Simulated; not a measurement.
# Ho4Ge8Ir4, a composed functional: a self-consistent calculation at fixed positions

Program: an electronic-structure code (development build), plane waves with its own PAW datasets. The cell is a slab in vacuum. It was generated, and needn't be a real material.

## Input

Lengths are in Å, energies in eV and positions fractional. Keys for the starting density, mixing and convergence are left out.

```yaml
crystal:
  lattice:
    - [8.916257, 0.0, 0.0]
    - [-4.485332, -8.322809, 0.0]
    - [0.0, 0.0, 15.484243]
  atoms:
    - { symbol: Ho, position: [0.293069, 0.09965, 0.193439] }
    - { symbol: Ho, position: [0.778502, 0.106289, 0.189099] }
    - { symbol: Ge, position: [0.101028, 0.197495, 0.024124] }
    - { symbol: Ge, position: [0.944684, 0.895154, 0.080404] }
    - { symbol: Ge, position: [0.581833, 0.175575, 0.03747] }
    - { symbol: Ge, position: [0.425315, 0.871684, 0.085146] }
    - { symbol: Ho, position: [0.752565, 0.503289, 0.129916] }
    - { symbol: Ho, position: [0.329198, 0.675722, 0.239216] }
    - { symbol: Ge, position: [0.701813, 0.682876, 0.243957] }
    - { symbol: Ge, position: [0.081599, 0.459695, 0.136683] }
    - { symbol: Ge, position: [0.381165, 0.475353, 0.133481] }
    - { symbol: Ge, position: [0.007996, 0.717582, 0.244269] }
    - { symbol: Ir, position: [0.395943, 0.304356, 0.012947] }
    - { symbol: Ir, position: [0.091503, 0.730836, 0.102249] }
    - { symbol: Ir, position: [0.628056, 0.749841, 0.088536] }
    - { symbol: Ir, position: [0.915919, 0.28942, 0.021893] }
kpoints:
  mp_grid: { grid: [3, 2, 1], shift: [0.0, 0.5, 0.0] }
magnetization:
  spin_polarized: false
scf:
  occupations: { method: fermi_dirac }
  lower_state_search: "off"
hamiltonian:
  pseudopotentials: { kind: paw }
  xc: { exchange: { rpbe: 0.83, b88: 0.17 }, correlation: lyp }
basis:
  ecutwfc: 420
```

## Result

- Free energy: -127459.0090 eV per cell, -7966.1881 eV per atom (its zero depends on the PAW datasets)
- Energy extrapolated to zero smearing: -127457.5545 eV per cell
- Valence electrons: 264
- k-points at the start of the run: 3
- Spin: not polarised

Electrons near each atom are the smooth valence density's integral over a sphere (radii in Å: Ho 1.40, Ge 1.40, Ir 1.40). The spheres may overlap, only waves up to 11 Å⁻¹ are summed, and the values aren't ionic charges.

| Atom | Electrons |
|---|---|
| Ho 1 | 18.83 |
| Ho 2 | 18.88 |
| Ge 3 | 13.37 |
| Ge 4 | 12.97 |
| Ge 5 | 12.93 |
| Ge 6 | 12.93 |
| Ho 7 | 19.10 |
| Ho 8 | 19.05 |
| Ge 9 | 12.88 |
| Ge 10 | 13.20 |
| Ge 11 | 13.08 |
| Ge 12 | 13.10 |
| Ir 13 | 15.93 |
| Ir 14 | 16.11 |
| Ir 15 | 15.94 |
| Ir 16 | 16.06 |

Long-wave Fourier components of the smooth valence density, as the integral over the cell of the density times exp(-iG·r), in electrons:

| h k l | d, Å | Re | Im |
|---|---|---|---|
| 0 0 1 | 15.484 | 161 | -163 |
| 0 1 0 | 8.323 | -12.5 | 8.89 |
| 1 -1 0 | 7.870 | 1.35 | -0.47 |
| 1 0 0 | 7.849 | 3.55 | -2.24 |
| 0 0 2 | 7.742 | 1.00 | -144 |
| 0 1 1 | 7.331 | 31.3 | -10.0 |
| 0 1 -1 | 7.331 | -38.5 | -33.5 |
| 1 -1 1 | 7.016 | 1.37 | 4.93 |
| 1 -1 -1 | 7.016 | 5.99 | -2.85 |
| 1 0 1 | 7.001 | 1.10 | -0.70 |
| 1 0 -1 | 7.001 | 4.19 | 3.32 |
| 0 1 2 | 5.669 | 19.2 | -43.9 |
| 0 1 -2 | 5.669 | -3.00 | -60.3 |
| 1 -1 2 | 5.519 | 5.73 | 6.55 |

This state isn't known to be the ground state. Spin polarisation was switched off, and a magnetic state may lie much lower.
